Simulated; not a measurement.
# LuAl8Os3, r2SCAN: a self-consistent calculation at fixed positions

Program: an electronic-structure code (development build), plane waves with its own PAW datasets. The cell is a crystal's, with a point defect. It was generated, and needn't be a real material.

## Input

Lengths are in Å, energies in eV and positions fractional. Keys for the starting density, mixing and convergence are left out.

```yaml
crystal:
  lattice:
    - [0.030733, 0.017315, 5.103178]
    - [4.462005, -4.436493, 2.563194]
    - [4.55575, 4.560971, -2.510031]
  atoms:
    - { symbol: Lu, position: [0.991716, 0.027752, 0.996431] }
    - { symbol: Al, position: [0.534386, 0.74076, 0.803587] }
    - { symbol: Al, position: [0.326234, 0.207227, 0.792398] }
    - { symbol: Al, position: [0.523245, 0.213447, 0.191127] }
    - { symbol: Al, position: [0.741659, 0.795172, 0.195381] }
    - { symbol: Al, position: [0.994853, 0.321357, 0.347301] }
    - { symbol: Al, position: [0.345917, 0.662498, 0.35485] }
    - { symbol: Al, position: [0.991307, 0.655936, 0.645518] }
    - { symbol: Al, position: [0.67686, 0.296519, 0.630178] }
    - { symbol: Os, position: [0.492817, 0.976961, 0.499733] }
    - { symbol: Os, position: [0.962744, 0.998955, 0.50125] }
    - { symbol: Os, position: [0.983016, 0.491458, 0.966147] }
kpoints:
  mp_grid: { grid: [4, 3, 3], shift: [0.5, 0.5, 0.5] }
magnetization:
  spin_polarized: false
scf:
  occupations: { method: fermi_dirac }
  lower_state_search: "off"
hamiltonian:
  pseudopotentials: { kind: paw }
  xc: r2scan
basis:
  ecutwfc: 500
```

## Result

- Free energy: -53262.1699 eV per cell, -4438.5142 eV per atom (its zero depends on the PAW datasets)
- Energy extrapolated to zero smearing: -53262.0908 eV per cell
- Valence electrons: 97
- k-points at the start of the run: 18
- Spin: not polarised

Electrons near each atom are the smooth valence density's integral over a sphere (radii in Å: Lu 1.40, Al 1.40, Os 1.40). The spheres may overlap, only waves up to 11 Å⁻¹ are summed, and the values aren't ionic charges.

| Atom | Electrons |
|---|---|
| Lu 1 | 22.87 |
| Al 2 | 2.47 |
| Al 3 | 2.34 |
| Al 4 | 2.32 |
| Al 5 | 2.35 |
| Al 6 | 2.14 |
| Al 7 | 2.14 |
| Al 8 | 2.24 |
| Al 9 | 2.50 |
| Os 10 | 15.16 |
| Os 11 | 15.29 |
| Os 12 | 14.95 |

Long-wave Fourier components of the smooth valence density, as its integral over the cell times exp(-iG·r), in electrons:

| h k l | d, Å | Re | Im |
|---|---|---|---|
| 0 0 1 | 6.463 | 5.84 | 3.51 |
| 0 1 0 | 6.287 | 33.7 | -2.90 |
| 0 1 1 | 4.507 | -14.3 | -8.20 |
| 0 1 -1 | 4.506 | -14.7 | -3.47 |
| 1 1 0 | 4.463 | 6.37 | -3.23 |
| 1 0 0 | 4.453 | 30.3 | 5.70 |
| 1 1 -1 | 4.428 | 5.80 | -2.37 |
| 1 0 -1 | 4.418 | 30.5 | -2.56 |
| 0 0 2 | 3.232 | 43.7 | 4.61 |
| 1 1 1 | 3.206 | 8.08 | -5.95 |
| 1 0 1 | 3.202 | 26.5 | 2.55 |
| 1 1 -2 | 3.167 | 7.14 | -0.04 |
| 1 0 -2 | 3.164 | 25.6 | -0.87 |
| 1 2 0 | 3.154 | 26.3 | -3.99 |

This state isn't known to be the ground state.
